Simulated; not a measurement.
# Fe2Ga, a composed functional: a self-consistent calculation at fixed positions

Program: an electronic-structure code (development build), plane waves with its own PAW datasets. The cell is a crystal's, with a point defect. It was generated, and needn't be a real material.

## Input

Lengths are in Å, energies in eV and positions fractional. Keys for the starting density, mixing and convergence are left out.

```yaml
crystal:
  lattice:
    - [-0.008325, 2.857346, 2.85606]
    - [2.8582, -0.005892, 2.853627]
    - [2.85069, 2.847403, 0.001617]
  atoms:
    - { symbol: Fe, position: [0.255863, 0.262644, 0.234195], spin: 4.0 }
    - { symbol: Fe, position: [0.766649, 0.758294, 0.743129], spin: -4.0 }
    - { symbol: Ga, position: [0.506655, 0.474764, 0.515784] }
kpoints:
  mp_grid: { grid: [3, 3, 3], shift: [0, 0, 0] }
magnetization:
  spin_polarized: true
scf:
  occupations: { method: fermi_dirac }
hamiltonian:
  pseudopotentials: { kind: paw }
  xc:
    exchange: pbe
    correlation: pbe
    exx: { coeff: 0.199, omega: 0.243 }
basis:
  ecutwfc: 420
```

## Result

The hybrid ran on the mesh above. Its free energy and density were then corrected to a 5×5×6 mesh, by adding the change that a PBE run showed between the two meshes.

- Free energy: -12740.8565 eV per cell, -4246.9522 eV per atom (its zero depends on the PAW datasets)
- Valence electrons: 45
- k-points at the start of the run: 14
- Spin: collinear
- Total spin moment of the cell: about -5.2 μB

Electrons near each atom are the smooth valence density's integral over a sphere (radii in Å: Fe 1.40, Ga 1.40). The spheres may overlap, only waves up to 11 Å⁻¹ are summed, and the values aren't ionic charges. The spin moments are the program's own, from other spheres that don't overlap.

| Atom | Electrons | Spin moment, μB |
|---|---|---|
| Fe 1 | 15.43 | -3.04 |
| Fe 2 | 15.43 | -3.05 |
| Ga 3 | 12.59 | 0.17 |

Long-wave Fourier components of the smooth valence density, as its integral over the cell times exp(-iG·r), in electrons:

| h k l | d, Å | Re | Im |
|---|---|---|---|
| 1 0 0 | 3.306 | -8.72 | 0.34 |
| 0 1 0 | 3.302 | -9.75 | -1.51 |
| 1 1 1 | 3.293 | -10.7 | -0.10 |
| 0 0 1 | 3.291 | -8.79 | 1.01 |
| 0 1 1 | 2.859 | -13.2 | 0.41 |
| 1 0 1 | 2.855 | -13.2 | -1.28 |
| 1 1 0 | 2.854 | -13.0 | 4.07 |
| 1 -1 0 | 2.026 | 23.8 | -1.47 |
| 1 0 -1 | 2.020 | 23.7 | -1.99 |
| 2 1 1 | 2.020 | 23.7 | -2.46 |
| 1 2 1 | 2.019 | 23.6 | -0.98 |
| 0 1 -1 | 2.017 | 23.4 | -0.53 |
| 1 1 2 | 2.015 | 23.8 | -0.47 |
| 1 -1 -1 | 1.726 | -6.30 | 0.64 |

This state isn't known to be the ground state.
